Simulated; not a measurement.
# CaCrO2, HSE06: a self-consistent calculation at fixed positions

Program: an electronic-structure code (development build), plane waves with its own PAW datasets. The cell is a known structure type with other elements put in, at an estimated volume. It was generated, and needn't be a real material.

## Input

Lengths are in Å, energies in eV and positions fractional. Keys for the starting density, mixing and convergence are left out.

```yaml
crystal:
  lattice:
    - [3.8839, 0.0, 0.0]
    - [0.0, 3.8839, 0.0]
    - [0.0, 0.0, 3.34839]
  atoms:
    - { symbol: Ca, position: [0.5, 0.5, 0.5], spin: 0.0 }
    - { symbol: Cr, position: [0.0, 0.0, 0.0], spin: 3.0 }
    - { symbol: O, position: [0.5, 0.0, 0.0], spin: 0.0 }
    - { symbol: O, position: [0.0, 0.5, 0.0], spin: 0.0 }
kpoints:
  mp_grid: { grid: [5, 5, 5], shift: [0, 0, 0] }
magnetization:
  spin_polarized: true
scf:
  occupations: { method: gaussian, width: 0.0338 }
hamiltonian:
  pseudopotentials: { kind: paw }
  xc: hse06
basis:
  ecutwfc: 420
```

## Result

- Free energy: -6333.1872 eV per cell, -1583.2968 eV per atom (its zero depends on the PAW datasets)
- Energy extrapolated to zero smearing: -6333.1872 eV per cell
- Valence electrons: 36
- k-points at the start of the run: 18
- Spin: collinear
- Total spin moment of the cell: about 4.0 μB

Electrons near each atom are the smooth valence density's integral over a sphere (radii in Å: Ca 1.40, Cr 1.40, O 0.95). The spheres may overlap, only waves up to 11 Å⁻¹ are summed, and the values aren't ionic charges. The spin moments are the program's own, from other spheres that don't overlap.

| Atom | Electrons | Spin moment, μB |
|---|---|---|
| Ca 1 | 8.45 | 0.02 |
| Cr 2 | 13.99 | 2.83 |
| O 3 | 5.78 | 0.05 |
| O 4 | 5.78 | 0.05 |

Long-wave Fourier components of the smooth valence density, as its integral over the cell times exp(-iG·r), in electrons:

| h k l | d, Å | Re | Im |
|---|---|---|---|
| 0 1 0 | 3.884 | 3.94 | 0.00 |
| 1 0 0 | 3.884 | 3.94 | 0.00 |
| 0 0 1 | 3.348 | 13.7 | 0.00 |
| 1 1 0 | 2.746 | 5.43 | 0.00 |
| 1 -1 0 | 2.746 | 5.43 | 0.00 |
| 0 1 1 | 2.536 | 13.1 | 0.00 |
| 0 1 -1 | 2.536 | 13.1 | 0.00 |
| 1 0 1 | 2.536 | 13.1 | 0.00 |
| 1 0 -1 | 2.536 | 13.1 | 0.00 |
| 1 1 1 | 2.123 | -3.35 | 0.00 |
| 1 1 -1 | 2.123 | -3.35 | 0.00 |
| 1 -1 1 | 2.123 | -3.35 | 0.00 |
| 1 -1 -1 | 2.123 | -3.35 | 0.00 |
| 0 2 0 | 1.942 | 15.8 | 0.00 |

This state isn't known to be the ground state. A hybrid can settle in a wrong state on a partly filled d or f shell, so these values are doubtful.
